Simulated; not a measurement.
# Sb2Eu2Ag2As2Zn2CuO8, PBE: a self-consistent calculation at fixed positions

Program: an electronic-structure code (development build), plane waves with its own PAW datasets. The cell is a stack of two films. It was generated, and needn't be a real material.

## Input

Lengths are in Å, energies in eV and positions fractional. Keys for the starting density, mixing and convergence are left out.

```yaml
crystal:
  lattice:
    - [4.775734, 0.014199, 0.042941]
    - [0.206229, 7.424453, 0.259502]
    - [0.082747, 0.326885, 9.739377]
  atoms:
    - { symbol: Sb, position: [0.403783, 0.170609, 0.386447] }
    - { symbol: Sb, position: [0.40224, 0.685214, 0.080636] }
    - { symbol: Eu, position: [0.902504, 0.909787, 0.234285] }
    - { symbol: Eu, position: [0.905927, 0.410824, 0.238645] }
    - { symbol: Ag, position: [0.403426, 0.661711, 0.383754] }
    - { symbol: Ag, position: [0.415969, 0.175239, 0.070657] }
    - { symbol: As, position: [0.570601, 0.25257, 0.557008] }
    - { symbol: As, position: [0.572834, 0.502071, 0.876259] }
    - { symbol: Zn, position: [0.712984, 0.001834, 0.827496] }
    - { symbol: Zn, position: [0.417918, 0.744987, 0.61242] }
    - { symbol: Cu, position: [0.051666, 0.379492, 0.718589] }
    - { symbol: O, position: [0.075258, 0.951262, 0.848693] }
    - { symbol: O, position: [0.040722, 0.800077, 0.583845] }
    - { symbol: O, position: [0.890853, 0.30442, 0.5527] }
    - { symbol: O, position: [0.244076, 0.452011, 0.886701] }
    - { symbol: O, position: [0.367934, 0.439339, 0.623977] }
    - { symbol: O, position: [0.750191, 0.314855, 0.808352] }
    - { symbol: O, position: [0.519368, 0.040985, 0.646034] }
    - { symbol: O, position: [0.599396, 0.721583, 0.787332] }
kpoints:
  mp_grid: { grid: [4, 3, 2], shift: [0.5, 0.0, 0.5] }
magnetization:
  spin_polarized: false
scf:
  occupations: { method: fermi_dirac }
  lower_state_search: "off"
hamiltonian:
  pseudopotentials: { kind: paw }
  xc: pbe
basis:
  ecutwfc: 420
```

## Result

- Free energy: -73168.8986 eV per cell, -3850.9947 eV per atom (its zero depends on the PAW datasets)
- Energy extrapolated to zero smearing: -73167.9130 eV per cell
- Valence electrons: 223
- k-points at the start of the run: 12
- Spin: not polarised

Electrons near each atom are the smooth valence density's integral over a sphere (radii in Å: Sb 1.40, Eu 1.40, Ag 1.40, As 1.40, Zn 1.40, Cu 1.40, O 0.95). The spheres may overlap, only waves up to 11 Å⁻¹ are summed, and the values aren't ionic charges.

| Atom | Electrons |
|---|---|
| Sb 1 | 13.73 |
| Sb 2 | 13.06 |
| Eu 3 | 14.67 |
| Eu 4 | 14.68 |
| Ag 5 | 18.05 |
| Ag 6 | 17.90 |
| As 7 | 16.69 |
| As 8 | 15.88 |
| Zn 9 | 11.66 |
| Zn 10 | 11.74 |
| Cu 11 | 19.69 |
| O 12 | 5.45 |
| O 13 | 5.40 |
| O 14 | 5.88 |
| O 15 | 5.81 |
| O 16 | 5.73 |
| O 17 | 5.79 |
| O 18 | 5.70 |
| O 19 | 5.69 |

Long-wave Fourier components of the smooth valence density, as its integral over the cell times exp(-iG·r), in electrons:

| h k l | d, Å | Re | Im |
|---|---|---|---|
| 0 0 1 | 9.721 | -10.0 | 16.6 |
| 0 1 0 | 7.411 | -19.5 | -18.0 |
| 0 1 1 | 6.097 | 13.7 | -9.32 |
| 0 1 -1 | 5.709 | -9.36 | 15.4 |
| 0 0 2 | 4.861 | -20.3 | -5.17 |
| 1 0 0 | 4.773 | -41.0 | -6.46 |
| 1 0 1 | 4.311 | -6.58 | 4.02 |
| 1 0 -1 | 4.258 | 11.0 | 7.21 |
| 0 1 2 | 4.198 | -2.77 | -8.76 |
| 1 1 0 | 4.069 | 11.6 | 4.73 |
| 1 -1 0 | 3.959 | -10.0 | 18.0 |
| 0 1 -2 | 3.943 | 13.0 | 2.93 |
| 1 1 1 | 3.823 | -2.66 | -1.30 |
| 0 2 0 | 3.705 | -16.9 | 9.07 |

This state isn't known to be the ground state.
